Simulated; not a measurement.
# Rh7Be4Te, r2SCAN: a self-consistent calculation at fixed positions

Program: an electronic-structure code (development build), plane waves with its own PAW datasets. The cell is a known structure type with other elements put in, at an estimated volume. It was generated, and needn't be a real material.

## Input

Lengths are in Å, energies in eV and positions fractional. Keys for the starting density, mixing and convergence are left out.

```yaml
crystal:
  lattice:
    - [0.0, 4.200024, 4.200024]
    - [4.200024, 0.0, 4.200024]
    - [4.200024, 4.200024, 0.0]
  atoms:
    - { symbol: Rh, position: [0.75, 0.75, 0.75] }
    - { symbol: Rh, position: [0.7468, 0.2532, 0.2532] }
    - { symbol: Rh, position: [0.7468, 0.2532, 0.7468] }
    - { symbol: Rh, position: [0.2532, 0.7468, 0.7468] }
    - { symbol: Rh, position: [0.2532, 0.7468, 0.2532] }
    - { symbol: Rh, position: [0.7468, 0.7468, 0.2532] }
    - { symbol: Rh, position: [0.2532, 0.2532, 0.7468] }
    - { symbol: Be, position: [0.627, 0.627, 0.627] }
    - { symbol: Be, position: [0.119, 0.627, 0.627] }
    - { symbol: Be, position: [0.627, 0.627, 0.119] }
    - { symbol: Be, position: [0.627, 0.119, 0.627] }
    - { symbol: Te, position: [0.0, 0.0, 0.0] }
kpoints:
  mp_grid: { grid: [4, 4, 4], shift: [0.0, 0.0, 0.0] }
magnetization:
  spin_polarized: false
scf:
  occupations: { method: fermi_dirac, width: 0.0117 }
  lower_state_search: "off"
hamiltonian:
  pseudopotentials: { kind: paw }
  xc: r2scan
basis:
  ecutwfc: 500
```

## Result

- Free energy: -52249.5876 eV per cell, -4354.1323 eV per atom (its zero depends on the PAW datasets)
- Energy extrapolated to zero smearing: -52249.5836 eV per cell
- Valence electrons: 143
- k-points at the start of the run: 8
- Spin: not polarised

Electrons near each atom are the smooth valence density's integral over a sphere (radii in Å: Rh 1.40, Be 1.31, Te 1.40). The spheres may overlap, only waves up to 11 Å⁻¹ are summed, and the values aren't ionic charges.

| Atom | Electrons |
|---|---|
| Rh 1 | 17.33 |
| Rh 2 | 17.16 |
| Rh 3 | 17.16 |
| Rh 4 | 17.16 |
| Rh 5 | 17.16 |
| Rh 6 | 17.16 |
| Rh 7 | 17.16 |
| Be 8 | 6.49 |
| Be 9 | 6.49 |
| Be 10 | 6.49 |
| Be 11 | 6.49 |
| Te 12 | 16.96 |

Long-wave Fourier components of the smooth valence density, as its integral over the cell times exp(-iG·r), in electrons:

| h k l | d, Å | Re | Im |
|---|---|---|---|
| 0 0 1 | 4.850 | 9.10 | 16.0 |
| 0 1 0 | 4.850 | 9.10 | 16.0 |
| 1 0 0 | 4.850 | 9.10 | 16.0 |
| 1 1 1 | 4.850 | 9.10 | -16.0 |
| 0 1 1 | 4.200 | 24.9 | 0.00 |
| 1 0 1 | 4.200 | 24.9 | 0.00 |
| 1 1 0 | 4.200 | 24.9 | 0.00 |
| 0 1 -1 | 2.970 | -1.34 | 0.00 |
| 1 0 -1 | 2.970 | -1.34 | 0.00 |
| 1 1 2 | 2.970 | -1.34 | 0.00 |
| 1 2 1 | 2.970 | -1.34 | 0.00 |
| 1 -1 0 | 2.970 | -1.34 | 0.00 |
| 2 1 1 | 2.970 | -1.34 | 0.00 |
| 0 1 2 | 2.533 | 9.02 | -8.54 |

This state isn't known to be the ground state.
